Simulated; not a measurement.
# LuBi2O4Cl, r2SCAN: a self-consistent calculation at fixed positions

Program: an electronic-structure code (development build), plane waves with its own PAW datasets. The cell is a known structure type with other elements put in, at an estimated volume. It was generated, and needn't be a real material.

## Input

Lengths are in Å, energies in eV and positions fractional. Keys for the starting density, mixing and convergence are left out.

```yaml
crystal:
  lattice:
    - [3.779349, 0.0, 0.0]
    - [0.0, 3.779349, 0.0]
    - [0.0, 0.0, 8.974084]
  atoms:
    - { symbol: Lu, position: [0.0, 0.0, 0.0] }
    - { symbol: Bi, position: [0.5, 0.5, 0.7293] }
    - { symbol: Bi, position: [0.5, 0.5, 0.2707] }
    - { symbol: O, position: [0.5, 0.0, 0.854] }
    - { symbol: O, position: [0.0, 0.5, 0.854] }
    - { symbol: O, position: [0.5, 0.0, 0.146] }
    - { symbol: O, position: [0.0, 0.5, 0.146] }
    - { symbol: Cl, position: [0.0, 0.0, 0.5] }
kpoints:
  mp_grid: { grid: [5, 5, 2], shift: [0.0, 0.0, 0.0] }
magnetization:
  spin_polarized: false
scf:
  occupations: { method: fermi_dirac }
  lower_state_search: "off"
hamiltonian:
  pseudopotentials: { kind: paw }
  xc: r2scan
basis:
  ecutwfc: 500
```

## Result

- Free energy: -42930.8632 eV per cell, -5366.3579 eV per atom (its zero depends on the PAW datasets)
- Energy extrapolated to zero smearing: -42930.8632 eV per cell
- Valence electrons: 86
- k-points at the start of the run: 12
- Spin: not polarised

Electrons near each atom are the smooth valence density's integral over a sphere (radii in Å: Lu 1.40, Bi 1.40, O 0.95, Cl 1.28). The spheres may overlap, only waves up to 11 Å⁻¹ are summed, and the values aren't ionic charges.

| Atom | Electrons |
|---|---|
| Lu 1 | 23.05 |
| Bi 2 | 12.79 |
| Bi 3 | 12.79 |
| O 4 | 5.78 |
| O 5 | 5.78 |
| O 6 | 5.78 |
| O 7 | 5.78 |
| Cl 8 | 6.21 |

Long-wave Fourier components of the smooth valence density, as its integral over the cell times exp(-iG·r), in electrons:

| h k l | d, Å | Re | Im |
|---|---|---|---|
| 0 0 1 | 8.974 | 27.8 | 0.00 |
| 0 0 2 | 4.487 | -0.52 | 0.00 |
| 0 1 0 | 3.779 | 4.79 | 0.00 |
| 1 0 0 | 3.779 | 4.79 | 0.00 |
| 0 1 1 | 3.483 | 16.8 | 0.00 |
| 0 1 -1 | 3.483 | 16.8 | 0.00 |
| 1 0 1 | 3.483 | 16.8 | 0.00 |
| 1 0 -1 | 3.483 | 16.8 | 0.00 |
| 0 0 3 | 2.991 | 2.88 | 0.00 |
| 0 1 2 | 2.891 | 34.8 | 0.00 |
| 0 1 -2 | 2.891 | 34.8 | 0.00 |
| 1 0 2 | 2.891 | 34.8 | 0.00 |
| 1 0 -2 | 2.891 | 34.8 | 0.00 |
| 1 1 0 | 2.672 | 15.9 | 0.00 |

This state isn't known to be the ground state.
